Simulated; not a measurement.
# I2Si2O2F, PBE: a self-consistent calculation at fixed positions

Program: an electronic-structure code (development build), plane waves with its own PAW datasets. The cell is a crystal's, with a point defect. It was generated, and needn't be a real material.

## Input

Lengths are in Å, energies in eV and positions fractional. Keys for the starting density, mixing and convergence are left out.

```yaml
crystal:
  lattice:
    - [3.955798, 0.004171, -0.024264]
    - [0.004171, 3.901667, -0.028385]
    - [-0.055678, -0.065134, 9.11894]
  atoms:
    - { symbol: I, position: [0.248425, 0.248319, 0.647753] }
    - { symbol: I, position: [0.75225, 0.776772, 0.349222] }
    - { symbol: Si, position: [0.276167, 0.268941, 0.205281] }
    - { symbol: Si, position: [0.760274, 0.736048, 0.806227] }
    - { symbol: O, position: [0.717598, 0.245436, 0.99814] }
    - { symbol: O, position: [0.269639, 0.765818, 0.003982] }
    - { symbol: F, position: [0.275554, 0.249595, 0.918142] }
kpoints:
  mp_grid: { grid: [5, 5, 2], shift: [0.0, 0.0, 0.5] }
magnetization:
  spin_polarized: false
scf:
  occupations: { method: fermi_dirac }
  lower_state_search: "off"
hamiltonian:
  pseudopotentials: { kind: paw }
  xc: pbe
basis:
  ecutwfc: 420
```

## Result

- Free energy: -18228.8886 eV per cell, -2604.1269 eV per atom (its zero depends on the PAW datasets)
- Energy extrapolated to zero smearing: -18228.7779 eV per cell
- Valence electrons: 61
- k-points at the start of the run: 25
- Spin: not polarised

Electrons near each atom are the smooth valence density's integral over a sphere (radii in Å: I 1.40, Si 1.40, O 0.95, F 0.96). The spheres may overlap, only waves up to 11 Å⁻¹ are summed, and the values aren't ionic charges.

| Atom | Electrons |
|---|---|
| I 1 | 15.02 |
| I 2 | 15.03 |
| Si 3 | 2.51 |
| Si 4 | 2.46 |
| O 5 | 5.26 |
| O 6 | 5.26 |
| F 7 | 6.53 |

Long-wave Fourier components of the smooth valence density, as its integral over the cell times exp(-iG·r), in electrons:

| h k l | d, Å | Re | Im |
|---|---|---|---|
| 0 0 1 | 9.118 | 0.93 | 3.02 |
| 0 0 2 | 4.559 | 2.51 | 5.23 |
| 1 0 0 | 3.956 | -2.43 | -5.90 |
| 0 1 0 | 3.901 | 2.48 | -6.04 |
| 1 0 -1 | 3.645 | -21.3 | -4.57 |
| 1 0 1 | 3.613 | 16.2 | -4.91 |
| 0 1 -1 | 3.606 | -19.6 | -3.17 |
| 0 1 1 | 3.568 | 18.2 | -6.02 |
| 0 0 3 | 3.039 | 26.8 | 5.92 |
| 1 0 -2 | 3.006 | 14.2 | -2.47 |
| 0 1 -2 | 2.985 | 15.2 | -4.44 |
| 1 0 2 | 2.970 | -17.6 | -3.58 |
| 0 1 2 | 2.943 | -14.7 | -1.45 |
| 1 1 0 | 2.780 | -17.0 | 2.51 |

This state isn't known to be the ground state.
